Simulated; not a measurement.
# Se7KP2In, r2SCAN: a self-consistent calculation at fixed positions

Program: an electronic-structure code (development build), plane waves with its own PAW datasets. The cell is a known structure type with other elements put in, then strained and with its atoms displaced. It was generated, and needn't be a real material.

## Input

Lengths are in Å, energies in eV and positions fractional. Keys for the starting density, mixing and convergence are left out.

```yaml
crystal:
  lattice:
    - [4.662292, 5.310027, 0.000892]
    - [4.662751, -5.310429, 0.002786]
    - [1.039218, 0.001141, -6.642556]
  atoms:
    - { symbol: Se, position: [0.722028, 0.626503, 0.288181] }
    - { symbol: Se, position: [0.37213, 0.275798, 0.721207] }
    - { symbol: Se, position: [0.907783, 0.519378, 0.816174] }
    - { symbol: Se, position: [0.484444, 0.094344, 0.154838] }
    - { symbol: K, position: [0.90906, 0.09469, 0.491964] }
    - { symbol: P, position: [0.975907, 0.647599, 0.092323] }
    - { symbol: P, position: [0.364977, 0.047951, 0.905701] }
    - { symbol: In, position: [0.482086, 0.46672, 0.009103] }
    - { symbol: Se, position: [0.04051, 0.956484, 0.001622] }
    - { symbol: Se, position: [0.183847, 0.5259, 0.272769] }
    - { symbol: Se, position: [0.477529, 0.80137, 0.7721] }
kpoints:
  mp_grid: { grid: [3, 3, 3], shift: [0.0, 0.0, 0.0] }
magnetization:
  spin_polarized: false
scf:
  occupations: { method: gaussian, width: 0.021 }
  lower_state_search: "off"
hamiltonian:
  pseudopotentials: { kind: paw }
  xc: r2scan
basis:
  ecutwfc: 500
```

## Result

- Free energy: -47023.0104 eV per cell, -4274.8191 eV per atom (its zero depends on the PAW datasets)
- Energy extrapolated to zero smearing: -47023.0104 eV per cell
- Valence electrons: 144
- k-points at the start of the run: 14
- Spin: not polarised

Electrons near each atom are the smooth valence density's integral over a sphere (radii in Å: Se 1.40, K 1.40, P 1.39, In 1.40). The spheres may overlap, only waves up to 11 Å⁻¹ are summed, and the values aren't ionic charges.

| Atom | Electrons |
|---|---|
| Se 1 | 15.20 |
| Se 2 | 15.49 |
| Se 3 | 15.04 |
| Se 4 | 15.36 |
| K 5 | 7.78 |
| P 6 | 5.26 |
| P 7 | 5.87 |
| In 8 | 11.36 |
| Se 9 | 15.23 |
| Se 10 | 15.10 |
| Se 11 | 15.08 |

Long-wave Fourier components of the smooth valence density, as its integral over the cell times exp(-iG·r), in electrons:

| h k l | d, Å | Re | Im |
|---|---|---|---|
| 0 1 0 | 6.960 | -14.2 | 5.33 |
| 1 0 0 | 6.959 | -13.0 | -8.18 |
| 0 0 1 | 6.643 | 32.8 | 0.38 |
| 1 -1 0 | 5.310 | 9.75 | -17.2 |
| 1 0 1 | 5.112 | 0.73 | -14.6 |
| 0 1 1 | 5.111 | 10.5 | 10.7 |
| 1 1 0 | 4.607 | -21.0 | 3.72 |
| 0 1 -1 | 4.549 | -1.10 | -1.31 |
| 1 0 -1 | 4.547 | -10.8 | -0.48 |
| 1 -1 1 | 4.149 | 2.69 | -22.3 |
| 1 -1 -1 | 4.147 | 1.72 | -21.8 |
| 1 1 1 | 4.093 | 20.7 | 0.16 |
| 1 1 -1 | 3.539 | -11.0 | 3.47 |
| 0 2 0 | 3.480 | 27.1 | -17.5 |

This state isn't known to be the ground state.
